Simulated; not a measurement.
# Nd2S2Cl2, revPBE +U: a self-consistent calculation at fixed positions

Program: an electronic-structure code (development build), plane waves with its own PAW datasets. The cell is a known structure type with other elements put in, at an estimated volume. It was generated, and needn't be a real material.

## Input

Lengths are in Å, energies in eV and positions fractional. Keys for the starting density, mixing and convergence are left out.

```yaml
crystal:
  lattice:
    - [4.327627, 0.0, 0.0]
    - [0.0, 4.327627, 0.0]
    - [0.0, 0.0, 7.231623]
  atoms:
    - { symbol: Nd, position: [0.0, 0.5, 0.178], spin: 3, spin_axis: [0.0, 0.0, 1.0] }
    - { symbol: Nd, position: [0.5, 0.0, 0.822], spin: -3, spin_axis: [0.0, 0.0, 1.0] }
    - { symbol: S, position: [0.0, 0.0, 0.0] }
    - { symbol: S, position: [0.5, 0.5, 0.0] }
    - { symbol: Cl, position: [0.0, 0.5, 0.635] }
    - { symbol: Cl, position: [0.5, 0.0, 0.365] }
kpoints:
  mp_grid: { grid: [4, 4, 3], shift: [0.5, 0.5, 0.5] }
magnetization:
  noncollinear: true
  spin_orbit: false
scf:
  occupations: { method: fermi_dirac }
hamiltonian:
  pseudopotentials: { kind: paw }
  xc: revpbe
  hubbard:
    projectors: all-electron-ortho-atomic
    sites: [{ species: Nd, l: f, u_eff: 6.17 }]
basis:
  ecutwfc: 420
```

## Result

- Free energy: -18658.3429 eV per cell, -3109.7238 eV per atom (its zero depends on the PAW datasets)
- Energy extrapolated to zero smearing: -18658.3429 eV per cell
- Valence electrons: 54
- k-points at the start of the run: 48 (the crystal's symmetry wasn't imposed)
- Spin: spinor wavefunctions
- Total spin moment of the cell: about (0.0, 0.0, 0.0) μB

Electrons near each atom are the smooth valence density's integral over a sphere (radii in Å: Nd 1.40, S 1.32, Cl 1.28). The spheres may overlap, only waves up to 11 Å⁻¹ are summed, and the values aren't ionic charges. The spin moments are the program's own, under a smooth weight round each atom that overlaps its neighbours', so an atom can show some of a neighbour's spin and they needn't add up to the total.

| Atom | Electrons | Spin moment (x, y, z), μB |
|---|---|---|
| Nd 1 | 11.70 | -0.07, 0.03, 2.81 |
| Nd 2 | 11.70 | 0.08, -0.03, -2.81 |
| S 3 | 5.83 | 0.00, 0.00, 0.00 |
| S 4 | 5.83 | 0.00, 0.00, 0.00 |
| Cl 5 | 6.22 | 0.00, 0.00, 0.00 |
| Cl 6 | 6.22 | 0.00, 0.00, 0.00 |

Eigenvalues of the Hubbard occupation matrices (spin and orbital together):

- Nd 1 4f: 0.01 0.01 0.01 0.01 0.01 0.01 0.01 0.01 0.02 0.02 0.03 1.00 1.00 1.00
- Nd 2 4f: 0.01 0.01 0.01 0.01 0.01 0.01 0.01 0.01 0.02 0.02 0.03 1.00 1.00 1.00

Long-wave Fourier components of the smooth valence density, as its integral over the cell times exp(-iG·r), in electrons:

| h k l | d, Å | Re | Im |
|---|---|---|---|
| 0 0 1 | 7.232 | 12.7 | 0.00 |
| 0 1 1 | 3.713 | 0.00 | 7.84 |
| 0 1 -1 | 3.713 | 0.00 | -7.84 |
| 1 0 1 | 3.713 | 0.00 | -7.84 |
| 1 0 -1 | 3.713 | 0.00 | 7.84 |
| 0 0 2 | 3.616 | -3.70 | 0.00 |
| 1 1 0 | 3.060 | -15.0 | 0.00 |
| 1 -1 0 | 3.060 | -15.0 | 0.00 |
| 1 1 1 | 2.818 | 3.90 | 0.00 |
| 1 1 -1 | 2.818 | 3.90 | 0.00 |
| 1 -1 1 | 2.818 | 3.91 | 0.00 |
| 1 -1 -1 | 2.818 | 3.91 | 0.00 |
| 0 1 2 | 2.775 | 0.00 | 15.6 |
| 0 1 -2 | 2.775 | 0.00 | -15.6 |

This state isn't known to be the ground state. An open f shell has many self-consistent states, and a run often ends in a higher one.
